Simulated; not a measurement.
# Te6Cr2Ge2, PBE: a self-consistent calculation at fixed positions

Program: an electronic-structure code (development build), plane waves with its own PAW datasets. The cell is strained, with displaced atoms. It was generated, and needn't be a real material.

## Input

Lengths are in Å, energies in eV and positions fractional. Keys for the starting density, mixing and convergence are left out.

```yaml
crystal:
  lattice:
    - [6.699298, -0.022117, -0.035996]
    - [-3.368802, 5.803078, 0.125172]
    - [-3.392059, 2.065588, 6.745788]
  atoms:
    - { symbol: Te, position: [0.901687, 0.706701, 0.745289] }
    - { symbol: Te, position: [0.295462, 0.451271, 0.745536] }
    - { symbol: Te, position: [0.568219, 0.091376, 0.756588] }
    - { symbol: Te, position: [0.083029, 0.28915, 0.249861] }
    - { symbol: Te, position: [0.724479, 0.556801, 0.257167] }
    - { symbol: Te, position: [0.465648, 0.913384, 0.270724] }
    - { symbol: Cr, position: [0.329432, 0.690376, 0.976772] }
    - { symbol: Cr, position: [0.687068, 0.330863, 0.027475] }
    - { symbol: Ge, position: [0.062797, 0.937673, 0.173406] }
    - { symbol: Ge, position: [0.936521, 0.072398, 0.80578] }
kpoints:
  mp_grid: { grid: [3, 3, 3], shift: [0.5, 0.0, 0.5] }
magnetization:
  spin_polarized: false
scf:
  occupations: { method: fermi_dirac }
  lower_state_search: "off"
hamiltonian:
  pseudopotentials: { kind: paw }
  xc: pbe
basis:
  ecutwfc: 420
```

## Result

- Free energy: -57223.4291 eV per cell, -5722.3429 eV per atom (its zero depends on the PAW datasets)
- Energy extrapolated to zero smearing: -57223.2016 eV per cell
- Valence electrons: 152
- k-points at the start of the run: 14
- Spin: not polarised

Electrons near each atom are the smooth valence density's integral over a sphere (radii in Å: Te 1.40, Cr 1.40, Ge 1.40). The spheres may overlap, only waves up to 11 Å⁻¹ are summed, and the values aren't ionic charges.

| Atom | Electrons |
|---|---|
| Te 1 | 14.16 |
| Te 2 | 14.16 |
| Te 3 | 14.24 |
| Te 4 | 14.18 |
| Te 5 | 14.19 |
| Te 6 | 14.15 |
| Cr 7 | 13.21 |
| Cr 8 | 13.33 |
| Ge 9 | 13.18 |
| Ge 10 | 13.28 |

Long-wave Fourier components of the smooth valence density, as the integral over the cell of the density times exp(-iG·r), in electrons:

| h k l | d, Å | Re | Im |
|---|---|---|---|
| 0 0 1 | 6.688 | 32.8 | 0.44 |
| 1 -1 -1 | 5.626 | 2.44 | -2.20 |
| 1 0 0 | 5.570 | 3.41 | 4.73 |
| 0 1 0 | 5.508 | 2.44 | 0.19 |
| 0 1 1 | 5.096 | 1.44 | -0.61 |
| 1 0 -1 | 4.990 | 1.68 | 1.04 |
| 1 -1 0 | 4.971 | -2.19 | 2.36 |
| 1 -1 -2 | 3.851 | -3.08 | 1.51 |
| 1 0 1 | 3.807 | -1.94 | -0.70 |
| 0 1 -1 | 3.724 | -3.41 | -0.53 |
| 0 1 2 | 3.357 | -13.4 | 3.50 |
| 1 -2 -1 | 3.353 | 13.1 | 1.80 |
| 2 -1 -1 | 3.349 | 9.67 | -0.34 |
| 0 0 2 | 3.344 | -55.3 | 0.89 |

This state isn't known to be the ground state. Spin polarisation was switched off, and a magnetic state may lie much lower.
